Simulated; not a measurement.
# Cu4S8Yb4, a composed functional: a self-consistent calculation at fixed positions

Program: an electronic-structure code (development build), plane waves with its own PAW datasets. The cell is strained, with displaced atoms. It was generated, and needn't be a real material.

## Input

Lengths are in Å, energies in eV and positions fractional. Keys for the starting density, mixing and convergence are left out.

```yaml
crystal:
  lattice:
    - [12.869481, 0.15032, 0.144623]
    - [0.044675, 3.809839, 0.058816]
    - [0.068426, 0.093633, 6.041898]
  atoms:
    - { symbol: Cu, position: [0.444646, 0.28545, 0.419478] }
    - { symbol: Cu, position: [0.055854, 0.762854, 0.886155] }
    - { symbol: Cu, position: [0.925274, 0.194737, 0.11917] }
    - { symbol: Cu, position: [0.549324, 0.752716, 0.594] }
    - { symbol: S, position: [0.28352, 0.211941, 0.246818] }
    - { symbol: S, position: [0.201225, 0.74867, 0.763209] }
    - { symbol: S, position: [0.782856, 0.261484, 0.286658] }
    - { symbol: S, position: [0.694077, 0.750257, 0.773985] }
    - { symbol: Yb, position: [0.153791, 0.271455, 0.549918] }
    - { symbol: Yb, position: [0.365701, 0.808295, 0.983454] }
    - { symbol: Yb, position: [0.64744, 0.238955, 0.019379] }
    - { symbol: Yb, position: [0.873016, 0.776445, 0.487] }
    - { symbol: S, position: [0.449114, 0.227101, 0.75407] }
    - { symbol: S, position: [0.031971, 0.686101, 0.269441] }
    - { symbol: S, position: [0.968637, 0.273768, 0.763254] }
    - { symbol: S, position: [0.522849, 0.765302, 0.266816] }
kpoints:
  mp_grid: { grid: [2, 5, 3], shift: [0.5, 0.0, 0.0] }
magnetization:
  spin_polarized: false
scf:
  occupations: { method: fermi_dirac, width: 0.0569 }
  lower_state_search: "off"
hamiltonian:
  pseudopotentials: { kind: paw }
  xc: { exchange: pbe, correlation: lda }
basis:
  ecutwfc: 420
```

## Result

- Free energy: -89499.3549 eV per cell, -5593.7097 eV per atom (its zero depends on the PAW datasets)
- Energy extrapolated to zero smearing: -89499.2348 eV per cell
- Valence electrons: 220
- k-points at the start of the run: 15
- Spin: not polarised

Electrons near each atom are the smooth valence density's integral over a sphere (radii in Å: Cu 1.40, S 1.32, Yb 1.40). The spheres may overlap, only waves up to 11 Å⁻¹ are summed, and the values aren't ionic charges.

| Atom | Electrons |
|---|---|
| Cu 1 | 19.12 |
| Cu 2 | 19.13 |
| Cu 3 | 18.94 |
| Cu 4 | 19.15 |
| S 5 | 5.57 |
| S 6 | 5.98 |
| S 7 | 5.79 |
| S 8 | 5.66 |
| Yb 9 | 22.40 |
| Yb 10 | 22.33 |
| Yb 11 | 22.26 |
| Yb 12 | 22.27 |
| S 13 | 5.84 |
| S 14 | 5.56 |
| S 15 | 5.61 |
| S 16 | 5.79 |

Long-wave Fourier components of the smooth valence density, as its integral over the cell times exp(-iG·r), in electrons:

| h k l | d, Å | Re | Im |
|---|---|---|---|
| 1 0 0 | 12.864 | -1.25 | -1.01 |
| 2 0 0 | 6.432 | 36.1 | 5.46 |
| 0 0 1 | 6.039 | -3.47 | 5.36 |
| 1 0 1 | 5.513 | 13.2 | 5.13 |
| 1 0 -1 | 5.421 | -14.5 | 2.33 |
| 2 0 1 | 4.452 | 24.6 | 0.28 |
| 2 0 -1 | 4.355 | -37.8 | -3.11 |
| 3 0 0 | 4.288 | -5.24 | 3.95 |
| 0 1 0 | 3.808 | 11.5 | -0.06 |
| 1 1 0 | 3.674 | 3.06 | 4.86 |
| 1 -1 0 | 3.629 | 0.15 | 0.26 |
| 3 0 1 | 3.533 | 94.1 | -10.4 |
| 3 0 -1 | 3.461 | 73.0 | -7.14 |
| 2 1 0 | 3.310 | -14.9 | 25.6 |

This state isn't known to be the ground state.
